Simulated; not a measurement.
# La4Os2O8, a composed functional: a self-consistent calculation at fixed positions

Program: an electronic-structure code (development build), plane waves with its own PAW datasets. The cell is a known structure type with other elements put in, at an estimated volume. It was generated, and needn't be a real material.

## Input

Lengths are in Å, energies in eV and positions fractional. Keys for the starting density, mixing and convergence are left out.

```yaml
crystal:
  lattice:
    - [-5.5271, 0.0, 0.0]
    - [0.0, -5.624061, 0.0]
    - [2.76355, 0.0, 6.352848]
  atoms:
    - { symbol: La, position: [0.3637, 0.01, 0.7274] }
    - { symbol: La, position: [0.8637, 0.49, 0.7274] }
    - { symbol: La, position: [0.6363, 0.99, 0.2726] }
    - { symbol: La, position: [0.1363, 0.51, 0.2726] }
    - { symbol: Os, position: [0.0, 0.0, 0.0] }
    - { symbol: Os, position: [0.5, 0.5, 0.0] }
    - { symbol: O, position: [0.741, 0.75, 0.982] }
    - { symbol: O, position: [0.759, 0.25, 0.018] }
    - { symbol: O, position: [0.259, 0.25, 0.018] }
    - { symbol: O, position: [0.241, 0.75, 0.982] }
    - { symbol: O, position: [0.1783, 0.956, 0.3566] }
    - { symbol: O, position: [0.6783, 0.544, 0.3566] }
    - { symbol: O, position: [0.8217, 0.044, 0.6434] }
    - { symbol: O, position: [0.3217, 0.456, 0.6434] }
kpoints:
  mp_grid: { grid: [4, 3, 3], shift: [0.0, 0.0, 0.5] }
magnetization:
  spin_polarized: false
scf:
  occupations: { method: fermi_dirac }
  lower_state_search: "off"
hamiltonian:
  pseudopotentials: { kind: paw }
  xc: { exchange: { rpbe: 0.22, b88: 0.78 }, correlation: vwn5 }
basis:
  ecutwfc: 420
```

## Result

- Free energy: -52984.5276 eV per cell, -3784.6091 eV per atom (its zero depends on the PAW datasets)
- Energy extrapolated to zero smearing: -52984.4792 eV per cell
- Valence electrons: 124
- k-points at the start of the run: 14
- Spin: not polarised

Electrons near each atom are the smooth valence density's integral over a sphere (radii in Å: La 1.40, Os 1.40, O 0.95). The spheres may overlap, only waves up to 11 Å⁻¹ are summed, and the values aren't ionic charges.

| Atom | Electrons |
|---|---|
| La 1 | 8.28 |
| La 2 | 8.28 |
| La 3 | 8.28 |
| La 4 | 8.28 |
| Os 5 | 15.47 |
| Os 6 | 15.47 |
| O 7 | 5.89 |
| O 8 | 5.89 |
| O 9 | 5.89 |
| O 10 | 5.89 |
| O 11 | 5.66 |
| O 12 | 5.66 |
| O 13 | 5.66 |
| O 14 | 5.66 |

Long-wave Fourier components of the smooth valence density, as its integral over the cell times exp(-iG·r), in electrons:

| h k l | d, Å | Re | Im |
|---|---|---|---|
| 0 0 1 | 6.353 | 31.5 | 0.00 |
| 0 1 1 | 4.211 | 3.75 | 0.00 |
| 0 1 -1 | 4.211 | -3.75 | 0.00 |
| 1 1 0 | 3.765 | 15.8 | 0.00 |
| 1 1 -1 | 3.765 | 15.8 | 0.00 |
| 1 -1 0 | 3.765 | 15.8 | 0.00 |
| 1 -1 -1 | 3.765 | 15.8 | 0.00 |
| 0 0 2 | 3.176 | 16.0 | 0.00 |
| 1 1 1 | 2.885 | 13.6 | 0.00 |
| 1 1 -2 | 2.885 | 13.6 | 0.00 |
| 1 -1 1 | 2.885 | 13.6 | 0.00 |
| 1 -1 -2 | 2.885 | 13.6 | 0.00 |
| 0 2 0 | 2.812 | 29.1 | 0.00 |
| 0 1 2 | 2.766 | -8.84 | 0.00 |

This state isn't known to be the ground state.
